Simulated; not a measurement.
# CoCr3, PBE with spin-orbit coupling: a self-consistent calculation at fixed positions

Program: an electronic-structure code (development build), plane waves with its own PAW datasets. The cell is a known structure type with other elements put in, at an estimated volume. It was generated, and needn't be a real material.

## Input

Lengths are in Å, energies in eV and positions fractional. Keys for the starting density, mixing and convergence are left out.

```yaml
crystal:
  lattice:
    - [3.640912, 0.0, 0.0]
    - [0.0, 3.640912, 0.0]
    - [0.0, 0.0, 3.640912]
  atoms:
    - { symbol: Co, position: [0.0, 0.0, 0.0], spin: 3, spin_axis: [0.0, 0.0, 1.0] }
    - { symbol: Cr, position: [0.0, 0.5, 0.5], spin: 3, spin_axis: [0.0, 0.0, 1.0] }
    - { symbol: Cr, position: [0.5, 0.0, 0.5], spin: 3, spin_axis: [0.0, 0.0, 1.0] }
    - { symbol: Cr, position: [0.5, 0.5, 0.0], spin: 3, spin_axis: [0.0, 0.0, 1.0] }
kpoints:
  mp_grid: { grid: [5, 5, 5], shift: [0.5, 0.5, 0.5] }
magnetization:
  noncollinear: true
  spin_orbit: true
scf:
  occupations: { method: fermi_dirac }
hamiltonian:
  pseudopotentials: { kind: paw_fr }
  xc: pbe
basis:
  ecutwfc: 420
```

## Result

- Free energy: -15259.2473 eV per cell, -3814.8118 eV per atom (its zero depends on the PAW datasets)
- Energy extrapolated to zero smearing: -15259.1574 eV per cell
- Valence electrons: 59
- k-points at the start of the run: 18
- Spin: spinor wavefunctions, with every site's spin moment under 0.01 μB

Electrons near each atom are the smooth valence density's integral over a sphere (radii in Å: Co 1.39, Cr 1.40). The spheres may overlap, only waves up to 11 Å⁻¹ are summed, and the values aren't ionic charges.

| Atom | Electrons |
|---|---|
| Co 1 | 17.00 |
| Cr 2 | 13.79 |
| Cr 3 | 13.79 |
| Cr 4 | 13.79 |

Long-wave Fourier components of the smooth valence density, as its integral over the cell times exp(-iG·r), in electrons:

| h k l | d, Å | Re | Im |
|---|---|---|---|
| 0 0 1 | 3.641 | 3.22 | 0.00 |
| 0 1 0 | 3.641 | 3.22 | 0.00 |
| 1 0 0 | 3.641 | 3.22 | 0.00 |
| 0 1 1 | 2.575 | 3.19 | 0.00 |
| 0 1 -1 | 2.575 | 3.19 | 0.00 |
| 1 0 1 | 2.575 | 3.19 | 0.00 |
| 1 0 -1 | 2.575 | 3.19 | 0.00 |
| 1 1 0 | 2.575 | 3.19 | 0.00 |
| 1 -1 0 | 2.575 | 3.19 | 0.00 |
| 1 1 1 | 2.102 | 30.6 | 0.00 |
| 1 1 -1 | 2.102 | 30.6 | 0.00 |
| 1 -1 1 | 2.102 | 30.6 | 0.00 |
| 1 -1 -1 | 2.102 | 30.6 | 0.00 |
| 0 0 2 | 1.821 | 26.2 | 0.00 |

This state isn't known to be the ground state.
